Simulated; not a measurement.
# TbO4BrBe2, PBE: a self-consistent calculation at fixed positions

Program: an electronic-structure code (development build), plane waves with its own PAW datasets. The cell is a known structure type with other elements put in, then strained and with its atoms displaced. It was generated, and needn't be a real material.

## Input

Lengths are in Å, energies in eV and positions fractional. Keys for the starting density, mixing and convergence are left out.

```yaml
crystal:
  lattice:
    - [3.433349, -0.000965, -0.022066]
    - [-0.000965, 3.449722, -0.069747]
    - [-0.052075, -0.164605, 8.03737]
  atoms:
    - { symbol: Tb, position: [0.997727, 0.994061, 0.002095] }
    - { symbol: O, position: [0.488355, 0.008994, 0.847869] }
    - { symbol: O, position: [0.993312, 0.494785, 0.840639] }
    - { symbol: O, position: [0.490696, 0.007213, 0.157102] }
    - { symbol: O, position: [0.992683, 0.488806, 0.154296] }
    - { symbol: Br, position: [0.996232, 0.997168, 0.502035] }
    - { symbol: Be, position: [0.500038, 0.499172, 0.725477] }
    - { symbol: Be, position: [0.503905, 0.497497, 0.273422] }
kpoints:
  mp_grid: { grid: [5, 5, 3], shift: [0.5, 0.5, 0.5] }
magnetization:
  spin_polarized: false
scf:
  occupations: { method: fermi_dirac }
  lower_state_search: "off"
hamiltonian:
  pseudopotentials: { kind: paw }
  xc: pbe
basis:
  ecutwfc: 420
```

## Result

- Free energy: -15178.4027 eV per cell, -1897.3003 eV per atom (its zero depends on the PAW datasets)
- Energy extrapolated to zero smearing: -15178.1594 eV per cell
- Valence electrons: 54
- k-points at the start of the run: 38
- Spin: not polarised

Electrons near each atom are the smooth valence density's integral over a sphere (radii in Å: Tb 1.40, O 0.95, Br 1.40, Be 1.31). The spheres may overlap, only waves up to 11 Å⁻¹ are summed, and the values aren't ionic charges.

| Atom | Electrons |
|---|---|
| Tb 1 | 17.74 |
| O 2 | 5.68 |
| O 3 | 5.67 |
| O 4 | 5.70 |
| O 5 | 5.70 |
| Br 6 | 6.04 |
| Be 7 | 1.70 |
| Be 8 | 1.72 |

Long-wave Fourier components of the smooth valence density, as its integral over the cell times exp(-iG·r), in electrons:

| h k l | d, Å | Re | Im |
|---|---|---|---|
| 0 0 1 | 8.032 | 23.7 | -0.15 |
| 0 0 2 | 4.016 | 8.85 | -0.50 |
| 0 1 0 | 3.448 | 15.3 | -0.46 |
| 1 0 0 | 3.433 | 15.3 | 0.09 |
| 0 1 -1 | 3.216 | 9.23 | 0.16 |
| 1 0 -1 | 3.172 | 8.79 | -0.07 |
| 1 0 1 | 3.142 | 8.88 | 0.03 |
| 0 1 1 | 3.122 | 8.88 | -0.43 |
| 0 0 3 | 2.677 | -7.87 | -0.34 |
| 0 1 -2 | 2.670 | 13.6 | 0.89 |
| 1 0 -2 | 2.626 | 12.7 | 0.76 |
| 1 0 2 | 2.593 | 12.7 | -0.27 |
| 0 1 2 | 2.565 | 12.7 | 0.60 |
| 1 -1 0 | 2.434 | -3.68 | -1.08 |

This state isn't known to be the ground state.
